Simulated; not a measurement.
# Cs2I2Ag2ClCd, r2SCAN: a self-consistent calculation at fixed positions

Program: an electronic-structure code (development build), plane waves with its own PAW datasets. The cell is a crystal's, with a point defect. It was generated, and needn't be a real material.

## Input

Lengths are in Å, energies in eV and positions fractional. Keys for the starting density, mixing and convergence are left out.

```yaml
crystal:
  lattice:
    - [4.805402, 0.037266, 0.015592]
    - [2.342297, -7.84945, 0.164442]
    - [-0.024651, 0.152799, -7.617592]
  atoms:
    - { symbol: Cs, position: [0.396426, 0.211394, 0.247498] }
    - { symbol: Cs, position: [0.608195, 0.791474, 0.751436] }
    - { symbol: I, position: [0.309737, 0.40322, 0.752833] }
    - { symbol: I, position: [0.705296, 0.595059, 0.258374] }
    - { symbol: Ag, position: [0.879377, 0.237733, 0.746629] }
    - { symbol: Ag, position: [0.118683, 0.75694, 0.247662] }
    - { symbol: Cl, position: [0.005155, 0.990163, 0.501317] }
    - { symbol: Cd, position: [0.99418, 0.997451, 0.99919] }
kpoints:
  mp_grid: { grid: [4, 3, 3], shift: [0.5, 0.5, 0.0] }
magnetization:
  spin_polarized: false
scf:
  occupations: { method: methfessel_paxton, width: 0.0448 }
  lower_state_search: "off"
hamiltonian:
  pseudopotentials: { kind: paw }
  xc: r2scan
basis:
  ecutwfc: 500
```

## Result

- Free energy: -50993.2285 eV per cell, -6374.1536 eV per atom (its zero depends on the PAW datasets)
- Energy extrapolated to zero smearing: -50993.2284 eV per cell
- Valence electrons: 117
- k-points at the start of the run: 18
- Spin: not polarised

Electrons near each atom are the smooth valence density's integral over a sphere (radii in Å: Cs 1.40, I 1.40, Ag 1.40, Cl 1.28, Cd 1.40). The spheres may overlap, only waves up to 11 Å⁻¹ are summed, and the values aren't ionic charges.

| Atom | Electrons |
|---|---|
| Cs 1 | 6.69 |
| Cs 2 | 6.69 |
| I 3 | 15.15 |
| I 4 | 15.15 |
| Ag 5 | 18.06 |
| Ag 6 | 18.08 |
| Cl 7 | 6.24 |
| Cd 8 | 18.79 |

Long-wave Fourier components of the smooth valence density, as its integral over the cell times exp(-iG·r), in electrons:

| h k l | d, Å | Re | Im |
|---|---|---|---|
| 0 1 0 | 7.863 | 5.16 | 0.57 |
| 0 0 1 | 7.613 | 11.8 | 0.17 |
| 0 1 -1 | 5.582 | -25.5 | -0.98 |
| 0 1 1 | 5.363 | 49.4 | 0.78 |
| 1 0 0 | 4.615 | 28.0 | 1.11 |
| 1 1 0 | 4.575 | 29.1 | 2.05 |
| 1 0 1 | 3.956 | 8.40 | -1.52 |
| 1 1 -1 | 3.954 | 8.78 | 0.45 |
| 1 0 -1 | 3.938 | 13.4 | 0.55 |
| 0 2 0 | 3.931 | -8.12 | 0.35 |
| 1 1 1 | 3.890 | 13.1 | 3.32 |
| 0 0 2 | 3.807 | -41.8 | 0.66 |
| 1 -1 0 | 3.570 | 23.1 | -0.91 |
| 0 2 -1 | 3.551 | 32.1 | 0.69 |

This state isn't known to be the ground state.
